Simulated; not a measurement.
# O6Ba2MoMn, r2SCAN +U: a self-consistent calculation at fixed positions

Program: an electronic-structure code (development build), plane waves with its own PAW datasets. The cell is strained, with displaced atoms. It was generated, and needn't be a real material.

## Input

Lengths are in Å, energies in eV and positions fractional. Keys for the starting density, mixing and convergence are left out.

```yaml
crystal:
  lattice:
    - [-0.014257, 4.228293, 4.252422]
    - [4.197325, 0.047504, 4.190661]
    - [4.214937, 4.184143, 0.029892]
  atoms:
    - { symbol: O, position: [0.743715, 0.261861, 0.258291], spin: 0.0 }
    - { symbol: O, position: [0.244429, 0.730414, 0.274254], spin: 0.0 }
    - { symbol: O, position: [0.258963, 0.746342, 0.745604], spin: 0.0 }
    - { symbol: O, position: [0.734641, 0.265597, 0.747878], spin: 0.0 }
    - { symbol: O, position: [0.27056, 0.288061, 0.713922], spin: 0.0 }
    - { symbol: O, position: [0.735391, 0.75585, 0.253605], spin: 0.0 }
    - { symbol: Ba, position: [0.248719, 0.250686, 0.246252], spin: 0.0 }
    - { symbol: Ba, position: [0.7681, 0.745878, 0.747148], spin: 0.0 }
    - { symbol: Mo, position: [0.477114, 0.499071, 0.503676], spin: 2.0 }
    - { symbol: Mn, position: [0.001862, 0.003959, 0.982419], spin: 4.5 }
kpoints:
  mp_grid: { grid: [4, 4, 4], shift: [0.0, 0.5, 0.5] }
magnetization:
  spin_polarized: true
  magnetic_field: 56.04
scf:
  occupations: { method: fermi_dirac, width: 0.0193 }
hamiltonian:
  pseudopotentials: { kind: paw }
  xc: r2scan
  hubbard:
    projectors: all-electron-ortho-atomic
    sites:
      - { species: Mn, l: d, u_eff: 4.87 }
      - { species: Mo, l: d, u_eff: 2.32 }
basis:
  ecutwfc: 500
```

## Result

- Free energy: -24218.4362 eV per cell, -2421.8436 eV per atom (its zero depends on the PAW datasets)
- Energy extrapolated to zero smearing: -24218.4362 eV per cell
- Valence electrons: 85
- k-points at the start of the run: 32
- Spin: collinear
- Total spin moment of the cell: about 5.0 μB

Electrons near each atom are the smooth valence density's integral over a sphere (radii in Å: O 0.95, Ba 1.40, Mo 1.40, Mn 1.40). The spheres may overlap, only waves up to 11 Å⁻¹ are summed, and the values aren't ionic charges. The spin moments are the program's own, from other spheres that don't overlap.

| Atom | Electrons | Spin moment, μB |
|---|---|---|
| O 1 | 5.66 | 0.01 |
| O 2 | 5.71 | 0.01 |
| O 3 | 5.69 | 0.01 |
| O 4 | 5.67 | 0.01 |
| O 5 | 5.82 | 0.01 |
| O 6 | 5.65 | 0.02 |
| Ba 7 | 7.34 | 0.00 |
| Ba 8 | 7.34 | 0.00 |
| Mo 9 | 13.25 | 0.06 |
| Mn 10 | 14.09 | 4.19 |

Long-wave Fourier components of the smooth valence density, as its integral over the cell times exp(-iG·r), in electrons:

| h k l | d, Å | Re | Im |
|---|---|---|---|
| 1 0 0 | 4.897 | 0.87 | -1.47 |
| 1 1 1 | 4.875 | 0.09 | -0.08 |
| 0 0 1 | 4.828 | -0.64 | 1.47 |
| 0 1 0 | 4.801 | -0.92 | -0.12 |
| 0 1 1 | 4.213 | 21.3 | -0.08 |
| 1 1 0 | 4.206 | 21.6 | 3.56 |
| 1 0 1 | 4.182 | 21.2 | 3.41 |
| 2 1 1 | 2.998 | 15.3 | 1.62 |
| 1 0 -1 | 2.988 | 15.4 | 1.73 |
| 1 1 2 | 2.969 | 15.1 | 4.16 |
| 1 -1 0 | 2.967 | 15.2 | 1.16 |
| 1 2 1 | 2.965 | 15.5 | 3.97 |
| 0 1 -1 | 2.933 | 15.6 | 0.01 |
| 2 1 0 | 2.556 | 5.43 | -2.67 |

This state isn't known to be the ground state.
